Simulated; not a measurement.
# Pb2Bi2Cl2O4, r2SCAN: a self-consistent calculation at fixed positions

Program: an electronic-structure code (development build), plane waves with its own PAW datasets. The cell matches entry 9012425 of the Crystallography Open Database, at 1.015 times its volume per atom.

## Input

Lengths are in Å, energies in eV and positions fractional. Keys for the starting density, mixing and convergence are left out.

```yaml
crystal:
  lattice:
    - [-2.82756036, 0.0, 6.24354674]
    - [0.0, -5.60286086, 0.0]
    - [2.82756036, 0.0, 6.24354674]
  atoms:
    - { symbol: Pb, position: [0.385, 0.75, 0.385] }
    - { symbol: Pb, position: [0.615, 0.25, 0.615] }
    - { symbol: Bi, position: [0.09, 0.75, 0.09] }
    - { symbol: Bi, position: [0.91, 0.25, 0.91] }
    - { symbol: Cl, position: [0.75, 0.75, 0.75] }
    - { symbol: Cl, position: [0.25, 0.25, 0.25] }
    - { symbol: O, position: [0.75, 0.0, 0.25] }
    - { symbol: O, position: [0.25, 0.5, 0.75] }
    - { symbol: O, position: [0.25, 0.0, 0.75] }
    - { symbol: O, position: [0.75, 0.5, 0.25] }
kpoints:
  mp_grid: { grid: [4, 3, 4], shift: [0.5, 0.0, 0.5] }
magnetization:
  spin_polarized: false
scf:
  occupations: { method: methfessel_paxton, width: 0.1281 }
  lower_state_search: "off"
hamiltonian:
  pseudopotentials: { kind: paw }
  xc: r2scan
basis:
  ecutwfc: 500
```

## Result

- Free energy: -53108.8309 eV per cell, -5310.8831 eV per atom (its zero depends on the PAW datasets)
- Energy extrapolated to zero smearing: -53108.8309 eV per cell
- Valence electrons: 96
- k-points at the start of the run: 12
- Spin: not polarised

Electrons near each atom are the smooth valence density's integral over a sphere (radii in Å: Pb 1.40, Bi 1.40, Cl 1.28, O 0.95). The spheres may overlap, only waves up to 11 Å⁻¹ are summed, and the values aren't ionic charges.

| Atom | Electrons |
|---|---|
| Pb 1 | 11.82 |
| Pb 2 | 11.82 |
| Bi 3 | 12.63 |
| Bi 4 | 12.63 |
| Cl 5 | 6.20 |
| Cl 6 | 6.20 |
| O 7 | 5.65 |
| O 8 | 5.65 |
| O 9 | 5.65 |
| O 10 | 5.65 |

Long-wave Fourier components of the smooth valence density, as its integral over the cell times exp(-iG·r), in electrons:

| h k l | d, Å | Re | Im |
|---|---|---|---|
| 1 0 1 | 6.244 | 24.1 | 0.00 |
| 0 0 1 | 5.152 | 3.12 | 0.00 |
| 1 0 0 | 5.152 | 3.12 | 0.00 |
| 1 1 1 | 4.170 | -0.72 | 0.00 |
| 1 -1 1 | 4.170 | 0.72 | 0.00 |
| 0 1 1 | 3.792 | 13.2 | 0.00 |
| 0 1 -1 | 3.792 | -13.2 | 0.00 |
| 1 1 0 | 3.792 | 13.2 | 0.00 |
| 1 -1 0 | 3.792 | -13.2 | 0.00 |
| 1 0 2 | 3.352 | 7.11 | 0.00 |
| 2 0 1 | 3.352 | 7.11 | 0.00 |
| 2 0 2 | 3.122 | 0.54 | 0.00 |
| 1 1 2 | 2.877 | 33.2 | 0.00 |
| 1 -1 2 | 2.877 | -33.2 | 0.00 |

This state isn't known to be the ground state.
